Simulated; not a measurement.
# F8C2Re2As2Li2, RPBE: a self-consistent calculation at fixed positions

Program: an electronic-structure code (development build), plane waves with its own PAW datasets. The cell is a stack of two films. It was generated, and needn't be a real material.

## Input

Lengths are in Å, energies in eV and positions fractional. Keys for the starting density, mixing and convergence are left out.

```yaml
crystal:
  lattice:
    - [7.639696, 0.022787, -0.092191]
    - [0.326581, -4.554629, -0.024204]
    - [-0.09653, 0.035531, 7.841465]
  atoms:
    - { symbol: F, position: [0.019926, 0.429497, 0.036528] }
    - { symbol: F, position: [0.297657, 0.27387, 0.069325] }
    - { symbol: F, position: [0.73423, 0.579027, 0.313531] }
    - { symbol: F, position: [0.457506, 0.737532, 0.275337] }
    - { symbol: C, position: [0.576688, 0.585196, 0.384018] }
    - { symbol: C, position: [0.053723, 0.032942, 0.457375] }
    - { symbol: F, position: [0.692389, 0.096505, 0.051026] }
    - { symbol: F, position: [0.530478, 0.33274, 0.403122] }
    - { symbol: F, position: [0.058369, 0.907632, 0.299504] }
    - { symbol: F, position: [0.095522, 0.29293, 0.436446] }
    - { symbol: Re, position: [0.938084, 0.231233, 0.846095] }
    - { symbol: Re, position: [0.100024, 0.728488, 0.631659] }
    - { symbol: As, position: [0.776935, 0.724199, 0.742486] }
    - { symbol: As, position: [0.2645, 0.227956, 0.737162] }
    - { symbol: Li, position: [0.598336, 0.229115, 0.628793] }
    - { symbol: Li, position: [0.437405, 0.723393, 0.840995] }
kpoints:
  mp_grid: { grid: [3, 4, 3], shift: [0.0, 0.5, 0.5] }
magnetization:
  spin_polarized: false
scf:
  occupations: { method: fermi_dirac, width: 0.0145 }
  lower_state_search: "off"
hamiltonian:
  pseudopotentials: { kind: paw }
  xc: rpbe
basis:
  ecutwfc: 420
```

## Result

- Free energy: -38872.1538 eV per cell, -2429.5096 eV per atom (its zero depends on the PAW datasets)
- Energy extrapolated to zero smearing: -38872.1489 eV per cell
- Valence electrons: 130
- k-points at the start of the run: 18
- Spin: not polarised

Electrons near each atom are the smooth valence density's integral over a sphere (radii in Å: F 0.96, C 1.06, Re 1.40, As 1.40, Li 1.40). The spheres may overlap, only waves up to 11 Å⁻¹ are summed, and the values aren't ionic charges.

| Atom | Electrons |
|---|---|
| F 1 | 6.69 |
| F 2 | 6.55 |
| F 3 | 6.85 |
| F 4 | 6.79 |
| C 5 | 5.73 |
| C 6 | 5.22 |
| F 7 | 6.55 |
| F 8 | 7.00 |
| F 9 | 6.81 |
| F 10 | 6.94 |
| Re 11 | 13.46 |
| Re 12 | 13.57 |
| As 13 | 13.97 |
| As 14 | 13.97 |
| Li 15 | 2.85 |
| Li 16 | 2.41 |

Long-wave Fourier components of the smooth valence density, as its integral over the cell times exp(-iG·r), in electrons:

| h k l | d, Å | Re | Im |
|---|---|---|---|
| 0 0 1 | 7.840 | -7.77 | 17.3 |
| 1 0 0 | 7.620 | 20.4 | -3.00 |
| 1 0 -1 | 5.530 | -1.59 | -11.7 |
| 1 0 1 | 5.401 | 3.38 | 24.6 |
| 0 1 0 | 4.555 | -6.85 | -10.3 |
| 1 1 0 | 4.033 | -12.6 | -6.32 |
| 0 1 -1 | 3.954 | -0.20 | -18.7 |
| 0 1 1 | 3.923 | 6.92 | -12.1 |
| 0 0 2 | 3.920 | -20.3 | 7.91 |
| 2 0 0 | 3.810 | 1.18 | -12.8 |
| 1 -1 0 | 3.797 | 21.1 | -2.13 |
| 1 1 -1 | 3.617 | -5.47 | 16.4 |
| 1 1 1 | 3.557 | -17.3 | -18.2 |
| 1 0 -2 | 3.520 | 13.7 | -2.20 |

This state isn't known to be the ground state.
